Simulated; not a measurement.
# O8Ni2Mn4, PBE: a self-consistent calculation at fixed positions

Program: an electronic-structure code (development build), plane waves with its own PAW datasets. The cell matches entry 1530384 of the Crystallography Open Database, at 1.038 times its volume per atom.

## Input

Lengths are in Å, energies in eV and positions fractional. Keys for the starting density, mixing and convergence are left out.

```yaml
crystal:
  lattice:
    - [0.0, 4.278509, 4.278509]
    - [4.278509, 0.0, 4.278509]
    - [4.278509, 4.278509, 0.0]
  atoms:
    - { symbol: O, position: [0.385, 0.385, 0.385] }
    - { symbol: O, position: [0.405, 0.865, 0.865] }
    - { symbol: O, position: [0.385, 0.385, 0.845] }
    - { symbol: O, position: [0.865, 0.405, 0.865] }
    - { symbol: O, position: [0.845, 0.385, 0.385] }
    - { symbol: O, position: [0.865, 0.865, 0.865] }
    - { symbol: O, position: [0.385, 0.845, 0.385] }
    - { symbol: O, position: [0.865, 0.865, 0.405] }
    - { symbol: Ni, position: [0.0, 0.0, 0.0] }
    - { symbol: Ni, position: [0.25, 0.25, 0.25] }
    - { symbol: Mn, position: [0.625, 0.625, 0.625] }
    - { symbol: Mn, position: [0.125, 0.625, 0.625] }
    - { symbol: Mn, position: [0.625, 0.625, 0.125] }
    - { symbol: Mn, position: [0.625, 0.125, 0.625] }
kpoints:
  mp_grid: { grid: [4, 4, 4], shift: [0.0, 0.0, 0.0] }
magnetization:
  spin_polarized: false
scf:
  occupations: { method: fermi_dirac }
  lower_state_search: "off"
hamiltonian:
  pseudopotentials: { kind: paw }
  xc: pbe
basis:
  ecutwfc: 420
```

## Result

- Free energy: -31808.4864 eV per cell, -2272.0347 eV per atom (its zero depends on the PAW datasets)
- Energy extrapolated to zero smearing: -31808.0146 eV per cell
- Valence electrons: 144
- k-points at the start of the run: 8
- Spin: not polarised

Electrons near each atom are the smooth valence density's integral over a sphere (radii in Å: O 0.95, Ni 1.38, Mn 1.40). The spheres may overlap, only waves up to 11 Å⁻¹ are summed, and the values aren't ionic charges.

| Atom | Electrons |
|---|---|
| O 1 | 5.61 |
| O 2 | 5.61 |
| O 3 | 5.61 |
| O 4 | 5.61 |
| O 5 | 5.61 |
| O 6 | 5.61 |
| O 7 | 5.61 |
| O 8 | 5.61 |
| Ni 9 | 17.62 |
| Ni 10 | 17.62 |
| Mn 11 | 14.81 |
| Mn 12 | 14.81 |
| Mn 13 | 14.81 |
| Mn 14 | 14.81 |

Long-wave Fourier components of the smooth valence density, as its integral over the cell times exp(-iG·r), in electrons:

| h k l | d, Å | Re | Im |
|---|---|---|---|
| 0 0 1 | 4.940 | -4.96 | 4.96 |
| 0 1 0 | 4.940 | -4.96 | 4.96 |
| 1 0 0 | 4.940 | -4.96 | 4.96 |
| 1 1 1 | 4.940 | -4.96 | -4.96 |
| 0 1 -1 | 3.025 | 27.6 | 0.00 |
| 1 0 -1 | 3.025 | 27.6 | 0.00 |
| 1 1 2 | 3.025 | 27.6 | 0.00 |
| 1 2 1 | 3.025 | 27.6 | 0.00 |
| 1 -1 0 | 3.025 | 27.6 | 0.00 |
| 2 1 1 | 3.025 | 27.6 | 0.00 |
| 0 1 2 | 2.580 | 25.0 | 25.0 |
| 0 2 1 | 2.580 | 25.0 | 25.0 |
| 1 0 2 | 2.580 | 25.0 | 25.0 |
| 1 2 2 | 2.580 | 25.0 | -25.0 |

This state isn't known to be the ground state.
